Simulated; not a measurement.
# AuLa, PBE with spin-orbit coupling: a self-consistent calculation at fixed positions

Program: an electronic-structure code (development build), plane waves with its own PAW datasets. The cell is a known structure type with other elements put in, at an estimated volume. It was generated, and needn't be a real material.

## Input

Lengths are in Å, energies in eV and positions fractional. Keys for the starting density, mixing and convergence are left out.

```yaml
crystal:
  lattice:
    - [3.686856, 0.0, 0.0]
    - [0.0, 3.686856, 0.0]
    - [0.0, 0.0, 3.686856]
  atoms:
    - { symbol: Au, position: [0.0, 0.0, 0.0] }
    - { symbol: La, position: [0.5, 0.5, 0.5] }
kpoints:
  mp_grid: { grid: [5, 5, 5], shift: [0.0, 0.0, 0.0] }
magnetization:
  noncollinear: true
  spin_orbit: true
scf:
  occupations: { method: cold, width: 0.0305 }
hamiltonian:
  pseudopotentials: { kind: paw_fr }
  xc: pbe
basis:
  ecutwfc: 420
```

## Result

- Free energy: -19443.7386 eV per cell, -9721.8693 eV per atom (its zero depends on the PAW datasets)
- Energy extrapolated to zero smearing: -19443.7384 eV per cell
- Valence electrons: 30
- k-points at the start of the run: 10
- Spin: spinor wavefunctions, with every site's spin moment under 0.01 μB

Electrons near each atom are the smooth valence density's integral over a sphere (radii in Å: Au 1.40, La 1.40). The spheres may overlap, only waves up to 11 Å⁻¹ are summed, and the values aren't ionic charges.

| Atom | Electrons |
|---|---|
| Au 1 | 17.90 |
| La 2 | 8.24 |

Long-wave Fourier components of the smooth valence density, as the integral over the cell of the density times exp(-iG·r), in electrons:

| h k l | d, Å | Re | Im |
|---|---|---|---|
| 0 0 1 | 3.687 | 8.32 | 0.00 |
| 0 1 0 | 3.687 | 8.32 | 0.00 |
| 1 0 0 | 3.687 | 8.32 | 0.00 |
| 0 1 1 | 2.607 | 13.2 | 0.00 |
| 0 1 -1 | 2.607 | 13.2 | 0.00 |
| 1 0 1 | 2.607 | 13.2 | 0.00 |
| 1 0 -1 | 2.607 | 13.2 | 0.00 |
| 1 1 0 | 2.607 | 13.2 | 0.00 |
| 1 -1 0 | 2.607 | 13.2 | 0.00 |
| 1 1 1 | 2.129 | 5.81 | 0.00 |
| 1 1 -1 | 2.129 | 5.81 | 0.00 |
| 1 -1 1 | 2.129 | 5.81 | 0.00 |
| 1 -1 -1 | 2.129 | 5.81 | 0.00 |
| 0 0 2 | 1.843 | 6.97 | 0.00 |

This state isn't known to be the ground state.
